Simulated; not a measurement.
# Bi4Au4Se4, r2SCAN: a self-consistent calculation at fixed positions

Program: an electronic-structure code (development build), plane waves with its own PAW datasets. The cell is a known structure type with other elements put in, then strained and with its atoms displaced. It was generated, and needn't be a real material.

## Input

Lengths are in Å, energies in eV and positions fractional. Keys for the starting density, mixing and convergence are left out.

```yaml
crystal:
  lattice:
    - [8.001315, 0.00745, -0.028455]
    - [0.008938, 9.371612, -0.08317]
    - [-0.013925, -0.033924, 3.865824]
  atoms:
    - { symbol: Bi, position: [0.121942, 0.142533, 0.251155] }
    - { symbol: Bi, position: [0.872892, 0.872212, 0.73605] }
    - { symbol: Bi, position: [0.638503, 0.369899, 0.258444] }
    - { symbol: Bi, position: [0.366147, 0.625182, 0.766776] }
    - { symbol: Au, position: [0.477795, 0.825579, 0.245001] }
    - { symbol: Au, position: [0.517997, 0.181567, 0.766049] }
    - { symbol: Au, position: [0.976912, 0.68159, 0.267579] }
    - { symbol: Au, position: [0.017671, 0.32343, 0.746903] }
    - { symbol: Se, position: [0.823372, 0.044308, 0.248754] }
    - { symbol: Se, position: [0.161217, 0.965378, 0.746824] }
    - { symbol: Se, position: [0.32459, 0.4689, 0.268301] }
    - { symbol: Se, position: [0.667432, 0.534189, 0.734044] }
kpoints:
  mp_grid: { grid: [3, 2, 5], shift: [0.0, 0.0, 0.5] }
magnetization:
  spin_polarized: false
scf:
  occupations: { method: gaussian, width: 0.0127 }
  lower_state_search: "off"
hamiltonian:
  pseudopotentials: { kind: paw }
  xc: r2scan
basis:
  ecutwfc: 500
```

## Result

- Free energy: -124202.9399 eV per cell, -10350.2450 eV per atom (its zero depends on the PAW datasets)
- Energy extrapolated to zero smearing: -124202.9399 eV per cell
- Valence electrons: 200
- k-points at the start of the run: 16
- Spin: not polarised

Electrons near each atom are the smooth valence density's integral over a sphere (radii in Å: Bi 1.40, Au 1.40, Se 1.40). The spheres may overlap, only waves up to 11 Å⁻¹ are summed, and the values aren't ionic charges.

| Atom | Electrons |
|---|---|
| Bi 1 | 13.03 |
| Bi 2 | 13.07 |
| Bi 3 | 13.03 |
| Bi 4 | 13.08 |
| Au 5 | 17.82 |
| Au 6 | 17.84 |
| Au 7 | 17.86 |
| Au 8 | 17.89 |
| Se 9 | 15.33 |
| Se 10 | 15.36 |
| Se 11 | 15.41 |
| Se 12 | 15.42 |

Long-wave Fourier components of the smooth valence density, as its integral over the cell times exp(-iG·r), in electrons:

| h k l | d, Å | Re | Im |
|---|---|---|---|
| 0 1 0 | 9.370 | -1.04 | -1.84 |
| 1 0 0 | 8.001 | 1.79 | 1.05 |
| 1 1 0 | 6.090 | 22.3 | 0.63 |
| 1 -1 0 | 6.079 | 19.7 | 1.85 |
| 0 2 0 | 4.685 | 5.80 | -0.19 |
| 1 2 0 | 4.046 | -5.90 | 0.23 |
| 1 -2 0 | 4.040 | 2.24 | -0.35 |
| 2 0 0 | 4.001 | 25.7 | -0.21 |
| 0 0 1 | 3.865 | -3.23 | -0.05 |
| 2 1 0 | 3.682 | -28.1 | 0.26 |
| 2 -1 0 | 3.677 | 33.8 | -0.63 |
| 0 1 -1 | 3.596 | -7.57 | -1.20 |
| 0 1 1 | 3.551 | 13.4 | -1.84 |
| 1 0 -1 | 3.490 | -4.07 | -1.43 |

This state isn't known to be the ground state.
